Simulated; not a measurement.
# Ti3Ag, a composed functional: a self-consistent calculation at fixed positions

Program: an electronic-structure code (development build), plane waves with its own PAW datasets. The cell is strained, with displaced atoms. It was generated, and needn't be a real material.

## Input

Lengths are in Å, energies in eV and positions fractional. Keys for the starting density, mixing and convergence are left out.

```yaml
crystal:
  lattice:
    - [4.218329, 0.051965, -0.026075]
    - [0.051965, 4.17924, 0.016863]
    - [-0.024599, 0.015909, 4.04263]
  atoms:
    - { symbol: Ti, position: [0.96908, 0.507214, 0.408339] }
    - { symbol: Ti, position: [0.511075, 0.011874, 0.532843] }
    - { symbol: Ag, position: [0.985268, 0.983268, 0.040071] }
    - { symbol: Ti, position: [0.521157, 0.533157, 0.998879] }
kpoints:
  mp_grid: { grid: [4, 4, 5], shift: [0.5, 0.5, 0.0] }
magnetization:
  spin_polarized: false
scf:
  occupations: { method: fermi_dirac }
  lower_state_search: "off"
hamiltonian:
  pseudopotentials: { kind: paw }
  xc: { exchange: r2scan, correlation: pbesol }
basis:
  ecutwfc: 500
```

## Result

- Free energy: -15134.4767 eV per cell, -3783.6192 eV per atom (its zero depends on the PAW datasets)
- Energy extrapolated to zero smearing: -15134.3880 eV per cell
- Valence electrons: 55
- k-points at the start of the run: 40
- Spin: not polarised

Electrons near each atom are the smooth valence density's integral over a sphere (radii in Å: Ti 1.40, Ag 1.40). The spheres may overlap, only waves up to 11 Å⁻¹ are summed, and the values aren't ionic charges.

| Atom | Electrons |
|---|---|
| Ti 1 | 10.95 |
| Ti 2 | 10.78 |
| Ag 3 | 18.39 |
| Ti 4 | 10.89 |

Long-wave Fourier components of the smooth valence density, as its integral over the cell times exp(-iG·r), in electrons:

| h k l | d, Å | Re | Im |
|---|---|---|---|
| 1 0 0 | 4.217 | 6.05 | 5.10 |
| 0 1 0 | 4.178 | 6.23 | 3.23 |
| 0 0 1 | 4.042 | 7.25 | -6.74 |
| 1 1 0 | 3.006 | 4.93 | -0.03 |
| 1 0 -1 | 2.937 | 5.12 | 8.73 |
| 1 -1 0 | 2.932 | 5.56 | -1.38 |
| 0 1 1 | 2.917 | 4.64 | 5.12 |
| 1 0 1 | 2.900 | 6.96 | -7.88 |
| 0 1 -1 | 2.893 | 3.44 | 0.79 |
| 1 1 -1 | 2.415 | 26.3 | 0.41 |
| 1 1 1 | 2.409 | 25.9 | -0.62 |
| 1 -1 -1 | 2.390 | 27.2 | 2.14 |
| 1 -1 1 | 2.357 | 25.1 | 0.87 |
| 2 0 0 | 2.109 | 23.5 | 1.41 |

This state isn't known to be the ground state.
